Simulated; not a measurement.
# B4Er2, PBE: a self-consistent calculation at fixed positions

Program: an electronic-structure code (development build), plane waves with its own PAW datasets. The cell is a known structure type with other elements put in, at an estimated volume. It was generated, and needn't be a real material.

## Input

Lengths are in Å, energies in eV and positions fractional. Keys for the starting density, mixing and convergence are left out.

```yaml
crystal:
  lattice:
    - [3.21804289, 0.0, 3.79647622]
    - [-1.60902095, 2.78690722, 0.0]
    - [3.21804289, 0.0, -3.79647622]
  atoms:
    - { symbol: B, position: [0.41665, 0.6667, 0.91665], spin: 0.0 }
    - { symbol: B, position: [0.91665, 0.6667, 0.41665], spin: 0.0 }
    - { symbol: B, position: [0.0833, 0.3333, 0.5833], spin: 0.0 }
    - { symbol: B, position: [0.5833, 0.3333, 0.0833], spin: 0.0 }
    - { symbol: Er, position: [0.0, 0.0, 0.0], spin: 3.0 }
    - { symbol: Er, position: [0.5, 0.0, 0.5], spin: 3.0 }
kpoints:
  mp_grid: { grid: [4, 6, 4], shift: [0.0, 0.0, 0.0] }
magnetization:
  spin_polarized: true
scf:
  occupations: { method: fermi_dirac }
hamiltonian:
  pseudopotentials: { kind: paw }
  xc: pbe
basis:
  ecutwfc: 420
```

## Result

- Free energy: -24801.0467 eV per cell, -4133.5078 eV per atom (its zero depends on the PAW datasets)
- Energy extrapolated to zero smearing: -24800.9635 eV per cell
- Valence electrons: 56
- k-points at the start of the run: 52 (the crystal's symmetry wasn't imposed)
- Spin: collinear
- Total spin moment of the cell: about 5.5 μB

Electrons near each atom are the smooth valence density's integral over a sphere (radii in Å: B 1.15, Er 1.40). The spheres may overlap, only waves up to 11 Å⁻¹ are summed, and the values aren't ionic charges. The spin moments are the program's own, from other spheres that don't overlap.

| Atom | Electrons | Spin moment, μB |
|---|---|---|
| B 1 | 3.07 | 0.01 |
| B 2 | 3.07 | 0.00 |
| B 3 | 3.07 | 0.00 |
| B 4 | 3.07 | 0.01 |
| Er 5 | 20.22 | 2.75 |
| Er 6 | 20.22 | 2.75 |

Long-wave Fourier components of the smooth valence density, as its integral over the cell times exp(-iG·r), in electrons:

| h k l | d, Å | Re | Im |
|---|---|---|---|
| 1 0 -1 | 3.796 | 25.5 | 0.00 |
| 0 1 0 | 2.787 | 24.9 | 0.00 |
| 1 0 1 | 2.787 | 24.9 | 0.00 |
| 1 -1 1 | 2.787 | 24.9 | 0.00 |
| 1 1 -1 | 2.247 | 24.4 | 0.00 |
| 1 -1 -1 | 2.247 | 24.4 | 0.00 |
| 0 0 2 | 2.247 | 24.4 | 0.00 |
| 2 0 0 | 2.247 | 24.4 | 0.00 |
| 0 1 -2 | 2.247 | 24.4 | 0.00 |
| 2 -1 0 | 2.247 | 24.4 | 0.00 |
| 2 0 -2 | 1.898 | 20.4 | 0.00 |
| 1 1 1 | 1.609 | 15.2 | 0.00 |
| 1 -2 1 | 1.609 | 15.2 | 0.00 |
| 2 -1 2 | 1.609 | 15.2 | 0.00 |

This state isn't known to be the ground state. An open f shell has many self-consistent states, and a run often ends in a higher one.
